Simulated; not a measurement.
# Cu2Al2S4, r2SCAN +U: a self-consistent calculation at fixed positions

Program: an electronic-structure code (development build), plane waves with its own PAW datasets. The cell is strained, with displaced atoms. It was generated, and needn't be a real material. It carries a charge of +1 e.

## Input

Lengths are in Å, energies in eV and positions fractional. Keys for the starting density, mixing and convergence are left out.

```yaml
crystal:
  lattice:
    - [-0.079239, 5.31207, 0.048652]
    - [5.370371, -0.079239, -0.036489]
    - [2.681291, 2.568782, -5.219092]
  atoms:
    - { symbol: Cu, position: [0.970245, 0.021365, 0.027112], spin: 1.0 }
    - { symbol: Cu, position: [0.759246, 0.217261, 0.533245], spin: 1.0 }
    - { symbol: Al, position: [0.526171, 0.477503, 0.034642] }
    - { symbol: Al, position: [0.230249, 0.744671, 0.539331] }
    - { symbol: S, position: [0.356763, 0.408977, 0.757531] }
    - { symbol: S, position: [0.641651, 0.167191, 0.238116] }
    - { symbol: S, position: [0.863054, 0.850346, 0.745326] }
    - { symbol: S, position: [0.183769, 0.607785, 0.257829] }
kpoints:
  mp_grid: { grid: [4, 4, 4], shift: [0.0, 0.0, 0.5] }
magnetization:
  spin_polarized: true
scf:
  occupations: { method: fermi_dirac }
hamiltonian:
  pseudopotentials: { kind: paw }
  xc: r2scan
  hubbard:
    projectors: all-electron-ortho-atomic
    sites: [{ species: Cu, l: d, u_eff: 1.89 }]
total_charge: 1
basis:
  ecutwfc: 500
```

## Result

- Free energy: -17978.2114 eV per cell, -2247.2764 eV per atom (its zero depends on the PAW datasets)
- Energy extrapolated to zero smearing: -17978.1502 eV per cell
- Valence electrons: 67
- k-points at the start of the run: 32
- Spin: collinear
- Total spin moment of the cell: about 0.9 μB

Electrons near each atom are the smooth valence density's integral over a sphere (radii in Å: Cu 1.40, Al 1.40, S 1.32). The spheres may overlap, only waves up to 11 Å⁻¹ are summed, and the values aren't ionic charges. The spin moments are the program's own, from other spheres that don't overlap.

| Atom | Electrons | Spin moment, μB |
|---|---|---|
| Cu 1 | 18.43 | 0.25 |
| Cu 2 | 18.59 | 0.19 |
| Al 3 | 2.97 | 0.00 |
| Al 4 | 2.55 | 0.00 |
| S 5 | 5.48 | 0.08 |
| S 6 | 5.69 | 0.05 |
| S 7 | 5.68 | 0.05 |
| S 8 | 5.45 | 0.06 |

Long-wave Fourier components of the smooth valence density, as the integral over the cell of the density times exp(-iG·r), in electrons:

| h k l | d, Å | Re | Im |
|---|---|---|---|
| 0 0 1 | 5.224 | 0.36 | 0.69 |
| 0 1 1 | 4.801 | 12.3 | 10.1 |
| 1 0 0 | 4.768 | 15.4 | 18.0 |
| 0 1 0 | 4.749 | 16.2 | -17.4 |
| 1 0 1 | 4.699 | 10.2 | -12.7 |
| 1 -1 0 | 3.832 | -0.05 | 10.8 |
| 1 1 1 | 3.721 | -0.25 | -3.62 |
| 1 -1 -1 | 3.123 | 28.6 | -4.63 |
| 1 -1 1 | 3.057 | 28.4 | 5.57 |
| 1 1 0 | 3.035 | 31.3 | 13.5 |
| 1 1 2 | 3.026 | 27.6 | -18.8 |
| 0 1 2 | 2.940 | 10.7 | -21.0 |
| 1 0 -1 | 2.937 | 15.1 | -9.48 |
| 0 1 -1 | 2.904 | 9.76 | 12.7 |

This state isn't known to be the ground state.
